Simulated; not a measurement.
# MoO2Cu, a composed functional: a self-consistent calculation at fixed positions

Program: an electronic-structure code (development build), plane waves with its own PAW datasets. The cell is a known structure type with other elements put in, then strained and with its atoms displaced. It was generated, and needn't be a real material.

## Input

Lengths are in Å, energies in eV and positions fractional. Keys for the starting density, mixing and convergence are left out.

```yaml
crystal:
  lattice:
    - [1.537291, 2.656155, -0.020344]
    - [-1.543916, 2.65998, -0.006527]
    - [-1.567761, 0.858678, 5.792895]
  atoms:
    - { symbol: Mo, position: [0.51219, 0.983657, 0.502265], spin: 2.0 }
    - { symbol: O, position: [0.094072, 0.784741, 0.301407] }
    - { symbol: O, position: [0.897665, 0.214503, 0.693928] }
    - { symbol: Cu, position: [0.034332, 0.981953, 0.992605], spin: 1.0 }
kpoints:
  mp_grid: { grid: [7, 7, 3], shift: [0, 0, 0] }
magnetization:
  spin_polarized: true
scf:
  occupations: { method: cold, width: 0.0186 }
hamiltonian:
  pseudopotentials: { kind: paw }
  xc:
    exchange: pbe
    correlation: pbe
    exx: { coeff: 0.422, omega: 0.186 }
basis:
  ecutwfc: 420
```

## Result

- Free energy: -12716.5508 eV per cell, -3179.1377 eV per atom (its zero depends on the PAW datasets)
- Energy extrapolated to zero smearing: -12716.5508 eV per cell
- Valence electrons: 45
- k-points at the start of the run: 74
- Spin: collinear
- Total spin moment of the cell: about 1.0 μB

Electrons near each atom are the smooth valence density's integral over a sphere (radii in Å: Mo 1.40, O 0.95, Cu 1.40). The spheres may overlap, only waves up to 11 Å⁻¹ are summed, and the values aren't ionic charges. The spin moments are the program's own, from other spheres that don't overlap.

| Atom | Electrons | Spin moment, μB |
|---|---|---|
| Mo 1 | 12.82 | 0.58 |
| O 2 | 5.86 | 0.02 |
| O 3 | 5.92 | 0.02 |
| Cu 4 | 19.44 | 0.00 |

Long-wave Fourier components of the smooth valence density, as its integral over the cell times exp(-iG·r), in electrons:

| h k l | d, Å | Re | Im |
|---|---|---|---|
| 0 0 1 | 5.790 | 2.23 | 0.91 |
| 0 0 2 | 2.895 | 14.9 | 0.93 |
| 0 1 1 | 2.639 | 13.9 | 1.71 |
| 1 1 0 | 2.631 | 13.1 | -1.40 |
| 1 0 0 | 2.627 | 13.4 | -2.24 |
| 1 0 -1 | 2.555 | 21.6 | -3.86 |
| 0 1 0 | 2.549 | 21.5 | 2.17 |
| 1 1 1 | 2.534 | 22.8 | -0.54 |
| 1 1 -1 | 2.277 | 11.7 | -1.74 |
| 0 1 2 | 2.276 | 12.2 | 2.82 |
| 1 0 1 | 2.257 | 12.0 | -2.83 |
| 1 0 -2 | 2.127 | 0.02 | -3.41 |
| 0 1 -1 | 2.114 | 0.68 | 0.31 |
| 1 1 2 | 2.101 | 0.68 | -0.47 |

A later search on this cell and these settings reached a state 121 meV per atom lower, so the state above isn't the ground state.
